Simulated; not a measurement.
# C2N2Dy2H10, PBE: a self-consistent calculation at fixed positions

Program: an electronic-structure code (development build), plane waves with its own PAW datasets. The cell is a known structure type with other elements put in, at an estimated volume. It was generated, and needn't be a real material.

## Input

Lengths are in Å, energies in eV and positions fractional. Keys for the starting density, mixing and convergence are left out.

```yaml
crystal:
  lattice:
    - [0.0, 4.721568, 0.0]
    - [7.511179, -2.360784, 0.0]
    - [0.937707, 0.0, -4.68297]
  atoms:
    - { symbol: C, position: [0.47174, 0.94348, 0.6484] }
    - { symbol: C, position: [0.52826, 0.05652, 0.3516] }
    - { symbol: "N", position: [0.3742, 0.7484, 0.6342] }
    - { symbol: "N", position: [0.6258, 0.2516, 0.3658] }
    - { symbol: Dy, position: [0.1511, 0.3022, 0.82838] }
    - { symbol: Dy, position: [0.8489, 0.6978, 0.17162] }
    - { symbol: H, position: [0.6475, 0.963, 0.754] }
    - { symbol: H, position: [0.6845, 0.037, 0.246] }
    - { symbol: H, position: [0.3525, 0.037, 0.246] }
    - { symbol: H, position: [0.3155, 0.963, 0.754] }
    - { symbol: H, position: [0.336921, 0.673841, 0.835164] }
    - { symbol: H, position: [0.663079, 0.326159, 0.164836] }
    - { symbol: H, position: [0.526694, 0.712969, 0.5286] }
    - { symbol: H, position: [0.813726, 0.287031, 0.4714] }
    - { symbol: H, position: [0.473306, 0.287031, 0.4714] }
    - { symbol: H, position: [0.186274, 0.712969, 0.5286] }
kpoints:
  mp_grid: { grid: [4, 3, 4], shift: [0.0, 0.5, 0.5] }
magnetization:
  spin_polarized: false
scf:
  occupations: { method: gaussian, width: 0.2603 }
  lower_state_search: "off"
hamiltonian:
  pseudopotentials: { kind: paw }
  xc: pbe
basis:
  ecutwfc: 420
```

## Result

- Free energy: -22625.2718 eV per cell, -1414.0795 eV per atom (its zero depends on the PAW datasets)
- Energy extrapolated to zero smearing: -22624.3726 eV per cell
- Valence electrons: 68
- k-points at the start of the run: 24
- Spin: not polarised

Electrons near each atom are the smooth valence density's integral over a sphere (radii in Å: C 1.06, N 1.02, Dy 1.40, H 0.66). The spheres may overlap, only waves up to 11 Å⁻¹ are summed, and the values aren't ionic charges.

| Atom | Electrons |
|---|---|
| C 1 | 5.05 |
| C 2 | 5.05 |
| N 3 | 5.72 |
| N 4 | 5.72 |
| Dy 5 | 17.91 |
| Dy 6 | 17.91 |
| H 7 | 1.08 |
| H 8 | 1.08 |
| H 9 | 1.08 |
| H 10 | 1.08 |
| H 11 | 0.97 |
| H 12 | 0.97 |
| H 13 | 0.98 |
| H 14 | 0.98 |
| H 15 | 0.98 |
| H 16 | 0.98 |

Long-wave Fourier components of the smooth valence density, as its integral over the cell times exp(-iG·r), in electrons:

| h k l | d, Å | Re | Im |
|---|---|---|---|
| 0 1 0 | 7.365 | -3.24 | 0.00 |
| 0 0 1 | 4.683 | 3.68 | 0.00 |
| 1 0 0 | 4.496 | 3.32 | 0.00 |
| 1 -1 0 | 4.496 | 3.32 | 0.00 |
| 0 1 1 | 4.358 | 8.14 | 0.00 |
| 0 2 0 | 3.683 | -26.5 | 0.00 |
| 0 1 -1 | 3.641 | -21.8 | 0.00 |
| 1 1 0 | 3.403 | -24.7 | 0.00 |
| 1 -2 0 | 3.403 | -24.7 | 0.00 |
| 1 0 1 | 3.345 | 39.3 | 0.00 |
| 1 -1 -1 | 3.345 | 39.3 | 0.00 |
| 0 2 1 | 3.218 | -22.9 | 0.00 |
| 1 0 -1 | 3.150 | -10.5 | 0.00 |
| 1 -1 1 | 3.150 | -10.5 | 0.00 |

This state isn't known to be the ground state.
